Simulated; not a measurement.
# BO4, a composed functional: a self-consistent calculation at fixed positions

Program: an electronic-structure code (development build), plane waves with its own PAW datasets. The cell is a crystal's, with a point defect. It was generated, and needn't be a real material.

## Input

Lengths are in Å, energies in eV and positions fractional. Keys for the starting density, mixing and convergence are left out.

```yaml
crystal:
  lattice:
    - [-0.028152, 4.370304, 0.026887]
    - [4.424617, -0.028152, -0.029033]
    - [2.220362, 2.150582, -3.42816]
  atoms:
    - { symbol: B, position: [0.779384, 0.276249, 0.465391] }
    - { symbol: O, position: [0.40726, 0.301689, 0.666939] }
    - { symbol: O, position: [0.68784, 0.10054, 0.303589] }
    - { symbol: O, position: [0.834293, 0.972012, 0.743826] }
    - { symbol: O, position: [0.012825, 0.557339, 0.307398] }
kpoints:
  mp_grid: { grid: [5, 5, 5], shift: [0.0, 0.5, 0.0] }
magnetization:
  spin_polarized: false
scf:
  occupations: { method: fermi_dirac }
  lower_state_search: "off"
hamiltonian:
  pseudopotentials: { kind: paw }
  xc: { exchange: { rpbe: 0.28, b88: 0.72 }, correlation: pbe }
basis:
  ecutwfc: 420
```

## Result

- Free energy: -2419.8642 eV per cell, -483.9728 eV per atom (its zero depends on the PAW datasets)
- Energy extrapolated to zero smearing: -2419.7346 eV per cell
- Valence electrons: 27
- k-points at the start of the run: 63
- Spin: not polarised

Electrons near each atom are the smooth valence density's integral over a sphere (radii in Å: B 1.15, O 0.95). The spheres may overlap, only waves up to 11 Å⁻¹ are summed, and the values aren't ionic charges.

| Atom | Electrons |
|---|---|
| B 1 | 6.05 |
| O 2 | 5.35 |
| O 3 | 5.38 |
| O 4 | 5.38 |
| O 5 | 5.67 |

Long-wave Fourier components of the smooth valence density, as its integral over the cell times exp(-iG·r), in electrons:

| h k l | d, Å | Re | Im |
|---|---|---|---|
| 0 1 1 | 3.739 | 2.90 | 8.17 |
| 1 0 0 | 3.705 | 1.75 | 7.05 |
| 0 1 0 | 3.695 | 2.26 | -6.29 |
| 1 0 1 | 3.665 | 2.78 | -5.54 |
| 0 0 1 | 3.427 | -7.10 | -0.44 |
| 1 -1 0 | 3.129 | -3.16 | 1.73 |
| 1 1 1 | 3.089 | -1.75 | -0.86 |
| 1 -1 -1 | 2.331 | 1.50 | -10.1 |
| 1 1 2 | 2.295 | 1.85 | -9.45 |
| 1 1 0 | 2.294 | -1.29 | 11.0 |
| 1 -1 1 | 2.290 | 1.52 | 11.3 |
| 0 2 1 | 2.212 | -7.16 | -1.80 |
| 2 0 1 | 2.185 | -8.28 | -2.15 |
| 0 1 2 | 2.041 | -4.07 | 1.13 |

This state isn't known to be the ground state.
